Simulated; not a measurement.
# Ta, a composed functional: a self-consistent calculation at fixed positions

Program: an electronic-structure code (development build), plane waves with its own PAW datasets. The system is an isolated atom, molecule or cluster in a periodic box.

## Input

Lengths are in Å, energies in eV and positions fractional. Keys for the starting density, mixing and convergence are left out.

```yaml
crystal:
  lattice:
    - [9.544918, 0.0, 0.0]
    - [0.0, 11.24704, 0.0]
    - [0.0, 0.0, 10.551565]
  atoms:
    - { symbol: Ta, position: [0.656047, 0.055592, 0.696629] }
kpoints:
  mp_grid: { grid: [1, 1, 1], shift: [0.0, 0.0, 0.0] }
magnetization:
  spin_polarized: false
scf:
  occupations: { method: fermi_dirac }
  lower_state_search: "off"
hamiltonian:
  pseudopotentials: { kind: paw }
  xc: { exchange: b88, correlation: none }
basis:
  ecutwfc: 420
```

## Result

- Free energy: -9841.8777 eV per cell, -9841.8777 eV per atom (its zero depends on the PAW datasets)
- Energy extrapolated to zero smearing: -9841.5724 eV per cell
- Valence electrons: 13
- k-points at the start of the run: 1
- Spin: not polarised

Electrons near each atom are the smooth valence density's integral over a sphere (radii in Å: Ta 1.40). The spheres may overlap, only waves up to 11 Å⁻¹ are summed, and the values aren't ionic charges.

| Atom | Electrons |
|---|---|
| Ta 1 | 10.64 |

Long-wave Fourier components of the smooth valence density, as its integral over the cell times exp(-iG·r), in electrons:

| h k l | d, Å | Re | Im |
|---|---|---|---|
| 0 1 0 | 11.247 | 11.4 | -4.17 |
| 0 0 1 | 10.552 | -3.97 | 11.4 |
| 1 0 0 | 9.545 | -6.61 | 9.87 |
| 0 1 1 | 7.695 | 0.16 | 11.4 |
| 0 1 -1 | 7.695 | -7.18 | -8.80 |
| 1 1 0 | 7.277 | -2.67 | 10.9 |
| 1 -1 0 | 7.277 | -9.03 | 6.60 |
| 1 0 1 | 7.079 | -6.67 | -8.87 |
| 1 0 -1 | 7.079 | 10.7 | 2.80 |
| 1 1 1 | 5.991 | -8.79 | -5.71 |
| 1 1 -1 | 5.991 | 10.4 | -0.99 |
| 1 -1 1 | 5.991 | -3.06 | -10.0 |
| 1 -1 -1 | 5.991 | 8.63 | 5.96 |
| 0 2 0 | 5.623 | 7.83 | -6.57 |

This state isn't known to be the ground state.
